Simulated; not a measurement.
# NaMnO2, r2SCAN with spin-orbit coupling: a self-consistent calculation at fixed positions

Program: an electronic-structure code (development build), plane waves with its own PAW datasets. The cell is a known structure type with other elements put in, at an estimated volume. It was generated, and needn't be a real material.

## Input

Lengths are in Å, energies in eV and positions fractional. Keys for the starting density, mixing and convergence are left out.

```yaml
crystal:
  lattice:
    - [1.422122, 2.463187, 0.0]
    - [-1.422122, 2.463187, 0.0]
    - [0.0, -1.642124, 5.249484]
  atoms:
    - { symbol: Na, position: [0.0, 0.0, 0.0] }
    - { symbol: Mn, position: [0.5, 0.5, 0.5], spin: 4.5, spin_axis: [0.97689, 0.20976, 0.04097] }
    - { symbol: O, position: [0.228, 0.228, 0.684] }
    - { symbol: O, position: [0.772, 0.772, 0.316] }
kpoints:
  mp_grid: { grid: [7, 7, 4], shift: [0.5, 0.5, 0.5] }
magnetization:
  noncollinear: true
  spin_orbit: true
scf:
  occupations: { method: fermi_dirac }
hamiltonian:
  pseudopotentials: { kind: paw_fr }
  xc: r2scan
basis:
  ecutwfc: 500
```

## Result

- Free energy: -6530.6167 eV per cell, -1632.6542 eV per atom (its zero depends on the PAW datasets)
- Energy extrapolated to zero smearing: -6530.5979 eV per cell
- Valence electrons: 36
- k-points at the start of the run: 98
- Spin: spinor wavefunctions
- Total spin moment of the cell: about (1.9, 0.4, 0.1) μB

Electrons near each atom are the smooth valence density's integral over a sphere (radii in Å: Na 1.40, Mn 1.40, O 0.95). The spheres may overlap, only waves up to 11 Å⁻¹ are summed, and the values aren't ionic charges. The spin moments are the program's own, under a smooth weight round each atom that overlaps its neighbours', so an atom can show some of a neighbour's spin and they needn't add up to the total.

| Atom | Electrons | Spin moment (x, y, z), μB |
|---|---|---|
| Na 1 | 8.61 | 0.00, 0.00, 0.00 |
| Mn 2 | 16.08 | 1.76, 0.38, 0.07 |
| O 3 | 5.86 | 0.33, 0.07, 0.01 |
| O 4 | 5.86 | 0.33, 0.07, 0.01 |

Long-wave Fourier components of the smooth valence density, as the integral over the cell of the density times exp(-iG·r), in electrons:

| h k l | d, Å | Re | Im |
|---|---|---|---|
| 0 0 1 | 5.250 | -9.53 | 0.00 |
| 0 0 2 | 2.625 | 10.1 | 0.00 |
| 0 1 0 | 2.434 | -1.85 | 0.00 |
| 1 0 0 | 2.434 | -1.85 | 0.00 |
| 1 1 -1 | 2.434 | -1.85 | 0.00 |
| 0 1 -1 | 2.351 | 7.50 | 0.00 |
| 1 0 -1 | 2.351 | 7.50 | 0.00 |
| 1 1 0 | 2.351 | 7.49 | 0.00 |
| 0 1 1 | 2.088 | 18.9 | 0.00 |
| 1 0 1 | 2.088 | 18.9 | 0.00 |
| 1 1 -2 | 2.088 | 18.9 | 0.00 |
| 0 1 -2 | 1.940 | 1.60 | 0.00 |
| 1 0 -2 | 1.940 | 1.60 | 0.00 |
| 1 1 1 | 1.940 | 1.61 | 0.00 |

This state isn't known to be the ground state.
